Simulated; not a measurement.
# TlIn, r2SCAN: a self-consistent calculation at fixed positions

Program: an electronic-structure code (development build), plane waves with its own PAW datasets. The cell is a known structure type with other elements put in, then strained and with its atoms displaced. It was generated, and needn't be a real material.

## Input

Lengths are in Å, energies in eV and positions fractional. Keys for the starting density, mixing and convergence are left out.

```yaml
crystal:
  lattice:
    - [4.286477, 2.443049, 3.881594]
    - [-4.338391, 2.672927, 3.786242]
    - [0.173123, -5.04019, 3.782287]
  atoms:
    - { symbol: Tl, position: [0.24738, 0.259949, 0.274255] }
    - { symbol: In, position: [0.768655, 0.743263, 0.746187] }
kpoints:
  mp_grid: { grid: [3, 3, 3], shift: [0.5, 0.5, 0.0] }
magnetization:
  spin_polarized: false
scf:
  occupations: { method: fermi_dirac }
  lower_state_search: "off"
hamiltonian:
  pseudopotentials: { kind: paw }
  xc: r2scan
basis:
  ecutwfc: 500
```

## Result

- Free energy: -17066.9058 eV per cell, -8533.4529 eV per atom (its zero depends on the PAW datasets)
- Energy extrapolated to zero smearing: -17066.8181 eV per cell
- Valence electrons: 26
- k-points at the start of the run: 14
- Spin: not polarised

Electrons near each atom are the smooth valence density's integral over a sphere (radii in Å: Tl 1.40, In 1.40). The spheres may overlap, only waves up to 11 Å⁻¹ are summed, and the values aren't ionic charges.

| Atom | Electrons |
|---|---|
| Tl 1 | 11.10 |
| In 2 | 11.19 |

Long-wave Fourier components of the smooth valence density, as its integral over the cell times exp(-iG·r), in electrons:

| h k l | d, Å | Re | Im |
|---|---|---|---|
| 0 1 0 | 6.335 | -1.16 | 0.24 |
| 0 0 1 | 6.284 | -1.92 | 0.35 |
| 1 0 0 | 6.245 | 1.48 | 0.16 |
| 1 0 1 | 4.615 | -19.3 | 2.22 |
| 1 1 0 | 4.601 | -19.4 | 1.18 |
| 0 1 -1 | 4.468 | 19.1 | 1.02 |
| 0 1 1 | 4.455 | -18.8 | 1.35 |
| 1 -1 0 | 4.307 | 18.6 | -0.79 |
| 1 0 -1 | 4.265 | 18.4 | 0.20 |
| 1 1 1 | 3.816 | 1.23 | -0.59 |
| 1 -1 1 | 3.650 | 0.57 | 0.40 |
| 1 1 -1 | 3.618 | 1.72 | 0.46 |
| 1 -1 -1 | 3.463 | -3.32 | -0.55 |
| 0 2 0 | 3.167 | -15.1 | 0.24 |

This state isn't known to be the ground state.
